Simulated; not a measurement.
# Si3S4, a composed functional: a self-consistent calculation at fixed positions

Program: an electronic-structure code (development build), plane waves with its own PAW datasets. The cell is a known structure type with other elements put in, at an estimated volume. It was generated, and needn't be a real material.

## Input

Lengths are in Å, energies in eV and positions fractional. Keys for the starting density, mixing and convergence are left out.

```yaml
crystal:
  lattice:
    - [0.632306, -3.734463, 0.0]
    - [0.0, 1.920757, -3.264463]
    - [11.344184, 0.0, 0.0]
  atoms:
    - { symbol: Si, position: [0.0, 0.0, 0.0] }
    - { symbol: S, position: [0.7142, 0.8571, 0.4287] }
    - { symbol: S, position: [0.2858, 0.1429, 0.5713] }
    - { symbol: S, position: [0.4286, 0.7143, 0.8571] }
    - { symbol: S, position: [0.5714, 0.2857, 0.1429] }
    - { symbol: Si, position: [0.1428, 0.5714, 0.2858] }
    - { symbol: Si, position: [0.8572, 0.4286, 0.7142] }
kpoints:
  mp_grid: { grid: [6, 6, 2], shift: [0.5, 0.0, 0.0] }
magnetization:
  spin_polarized: false
scf:
  occupations: { method: fermi_dirac }
  lower_state_search: "off"
hamiltonian:
  pseudopotentials: { kind: paw }
  xc: { exchange: slater, correlation: lda }
basis:
  ecutwfc: 420
```

## Result

- Free energy: -5303.2815 eV per cell, -757.6116 eV per atom (its zero depends on the PAW datasets)
- Energy extrapolated to zero smearing: -5303.2344 eV per cell
- Valence electrons: 36
- k-points at the start of the run: 24
- Spin: not polarised

Electrons near each atom are the smooth valence density's integral over a sphere (radii in Å: Si 1.40, S 1.32). The spheres may overlap, only waves up to 11 Å⁻¹ are summed, and the values aren't ionic charges.

| Atom | Electrons |
|---|---|
| Si 1 | 2.81 |
| S 2 | 5.08 |
| S 3 | 5.08 |
| S 4 | 5.19 |
| S 5 | 5.19 |
| Si 6 | 2.80 |
| Si 7 | 2.80 |

Long-wave Fourier components of the smooth valence density, as its integral over the cell times exp(-iG·r), in electrons:

| h k l | d, Å | Re | Im |
|---|---|---|---|
| 0 0 1 | 11.131 | -1.17 | 0.00 |
| 0 0 2 | 5.566 | 1.64 | 0.00 |
| 0 0 3 | 3.711 | -4.12 | 0.00 |
| 1 0 1 | 3.264 | 1.39 | 0.00 |
| 1 -1 0 | 3.264 | 1.39 | 0.00 |
| 0 1 0 | 3.264 | 1.39 | 0.00 |
| 1 -1 1 | 3.219 | -3.83 | 0.00 |
| 0 1 1 | 3.219 | -3.83 | 0.00 |
| 1 0 0 | 3.219 | -3.82 | 0.00 |
| 1 0 2 | 3.053 | -0.89 | 0.00 |
| 1 -1 -1 | 3.053 | -0.89 | 0.00 |
| 0 1 -1 | 3.053 | -0.89 | 0.00 |
| 0 1 2 | 2.944 | -3.61 | 0.00 |
| 1 0 -1 | 2.944 | -3.60 | 0.00 |

This state isn't known to be the ground state.
